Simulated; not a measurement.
# Ce4Ge8Co4, r2SCAN: a self-consistent calculation at fixed positions

Program: an electronic-structure code (development build), plane waves with its own PAW datasets. The cell is a known structure type with other elements put in, at an estimated volume. It was generated, and needn't be a real material.

## Input

Lengths are in Å, energies in eV and positions fractional. Keys for the starting density, mixing and convergence are left out.

```yaml
crystal:
  lattice:
    - [7.773384, 0.0, 0.0]
    - [0.0, 3.950443, 0.0]
    - [0.0, 0.0, 10.698349]
  atoms:
    - { symbol: Ce, position: [0.14056, 0.25, 0.36562] }
    - { symbol: Ce, position: [0.35944, 0.75, 0.86562] }
    - { symbol: Ce, position: [0.64056, 0.25, 0.13438] }
    - { symbol: Ce, position: [0.85944, 0.75, 0.63438] }
    - { symbol: Ge, position: [0.15719, 0.25, 0.68279] }
    - { symbol: Ge, position: [0.34281, 0.75, 0.18279] }
    - { symbol: Ge, position: [0.65719, 0.25, 0.81721] }
    - { symbol: Ge, position: [0.84281, 0.75, 0.31721] }
    - { symbol: Ge, position: [0.22182, 0.25, 0.06887] }
    - { symbol: Ge, position: [0.27818, 0.75, 0.56887] }
    - { symbol: Ge, position: [0.72182, 0.25, 0.43113] }
    - { symbol: Ge, position: [0.77818, 0.75, 0.93113] }
    - { symbol: Co, position: [0.4933, 0.25, 0.6108] }
    - { symbol: Co, position: [0.0067, 0.75, 0.1108] }
    - { symbol: Co, position: [0.9933, 0.25, 0.8892] }
    - { symbol: Co, position: [0.5067, 0.75, 0.3892] }
kpoints:
  mp_grid: { grid: [3, 5, 2], shift: [0.0, 0.0, 0.5] }
magnetization:
  spin_polarized: false
scf:
  occupations: { method: fermi_dirac }
  lower_state_search: standard
hamiltonian:
  pseudopotentials: { kind: paw }
  xc: r2scan
basis:
  ecutwfc: 500
```

## Result

- Free energy: -81313.2172 eV per cell, -5082.0761 eV per atom (its zero depends on the PAW datasets)
- Energy extrapolated to zero smearing: -81312.7617 eV per cell
- Valence electrons: 228
- k-points at the start of the run: 6
- Spin: not polarised

Electrons near each atom are the smooth valence density's integral over a sphere (radii in Å: Ce 1.40, Ge 1.40, Co 1.39). The spheres may overlap, only waves up to 11 Å⁻¹ are summed, and the values aren't ionic charges.

| Atom | Electrons |
|---|---|
| Ce 1 | 9.26 |
| Ce 2 | 9.26 |
| Ce 3 | 9.26 |
| Ce 4 | 9.26 |
| Ge 5 | 13.12 |
| Ge 6 | 13.12 |
| Ge 7 | 13.12 |
| Ge 8 | 13.12 |
| Ge 9 | 13.12 |
| Ge 10 | 13.12 |
| Ge 11 | 13.12 |
| Ge 12 | 13.12 |
| Co 13 | 16.40 |
| Co 14 | 16.40 |
| Co 15 | 16.40 |
| Co 16 | 16.40 |

Long-wave Fourier components of the smooth valence density, as its integral over the cell times exp(-iG·r), in electrons:

| h k l | d, Å | Re | Im |
|---|---|---|---|
| 1 0 1 | 6.289 | 29.3 | 0.00 |
| 1 0 -1 | 6.289 | 29.3 | 0.00 |
| 0 0 2 | 5.349 | 6.10 | 0.00 |
| 1 0 2 | 4.407 | -43.2 | 0.00 |
| 1 0 -2 | 4.407 | 43.2 | 0.00 |
| 2 0 0 | 3.887 | -7.15 | 0.00 |
| 0 1 1 | 3.706 | 38.7 | 0.00 |
| 0 1 -1 | 3.706 | -38.7 | 0.00 |
| 2 0 1 | 3.653 | 9.16 | 0.00 |
| 2 0 -1 | 3.653 | -9.16 | 0.00 |
| 1 1 1 | 3.345 | -10.1 | 0.00 |
| 1 1 -1 | 3.345 | -10.1 | 0.00 |
| 1 -1 1 | 3.345 | 10.1 | 0.00 |
| 1 -1 -1 | 3.345 | 10.1 | 0.00 |

This state isn't known to be the ground state.
